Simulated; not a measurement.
# Cl2Br2F2, LDA: a self-consistent calculation at fixed positions

Program: an electronic-structure code (development build), plane waves with its own PAW datasets. The cell is a known structure type with other elements put in, then strained and with its atoms displaced. It was generated, and needn't be a real material.

## Input

Lengths are in Å, energies in eV and positions fractional. Keys for the starting density, mixing and convergence are left out.

```yaml
crystal:
  lattice:
    - [3.919554, 0.02581, -0.02427]
    - [0.02581, 3.917801, -0.130731]
    - [-0.053858, -0.290104, 8.224284]
  atoms:
    - { symbol: Cl, position: [0.66862, 0.816642, 0.399362] }
    - { symbol: Cl, position: [0.191106, 0.229621, 0.620129] }
    - { symbol: Br, position: [0.203518, 0.283082, 0.200014] }
    - { symbol: Br, position: [0.796042, 0.7057, 0.793892] }
    - { symbol: F, position: [0.770026, 0.250905, 0.517316] }
    - { symbol: F, position: [0.235158, 0.773714, 0.496722] }
kpoints:
  mp_grid: { grid: [5, 5, 3], shift: [0.0, 0.0, 0.5] }
magnetization:
  spin_polarized: false
scf:
  occupations: { method: fermi_dirac }
  lower_state_search: "off"
hamiltonian:
  pseudopotentials: { kind: paw }
  xc: lda
basis:
  ecutwfc: 420
```

## Result

- Free energy: -9053.5765 eV per cell, -1508.9294 eV per atom (its zero depends on the PAW datasets)
- Energy extrapolated to zero smearing: -9053.4523 eV per cell
- Valence electrons: 42
- k-points at the start of the run: 38
- Spin: not polarised

Electrons near each atom are the smooth valence density's integral over a sphere (radii in Å: Cl 1.28, Br 1.40, F 0.96). The spheres may overlap, only waves up to 11 Å⁻¹ are summed, and the values aren't ionic charges.

| Atom | Electrons |
|---|---|
| Cl 1 | 6.05 |
| Cl 2 | 6.09 |
| Br 3 | 5.78 |
| Br 4 | 5.80 |
| F 5 | 6.63 |
| F 6 | 6.61 |

Long-wave Fourier components of the smooth valence density, as its integral over the cell times exp(-iG·r), in electrons:

| h k l | d, Å | Re | Im |
|---|---|---|---|
| 0 0 1 | 8.210 | -19.4 | 1.21 |
| 0 0 2 | 4.105 | 6.41 | -1.54 |
| 1 0 0 | 3.919 | 3.07 | -0.29 |
| 0 1 0 | 3.910 | 1.18 | -0.47 |
| 0 1 -1 | 3.628 | -1.91 | 0.69 |
| 1 0 -1 | 3.554 | 2.61 | -2.44 |
| 1 0 1 | 3.520 | -2.75 | 2.05 |
| 0 1 1 | 3.440 | -3.85 | -1.06 |
| 0 1 -2 | 2.933 | 12.2 | -0.09 |
| 1 0 -2 | 2.852 | 6.27 | 2.99 |
| 1 0 2 | 2.818 | -7.02 | -2.19 |
| 1 1 0 | 2.786 | -0.24 | -2.79 |
| 1 -1 0 | 2.751 | -1.29 | 2.20 |
| 0 1 2 | 2.739 | -7.16 | 1.35 |

This state isn't known to be the ground state.
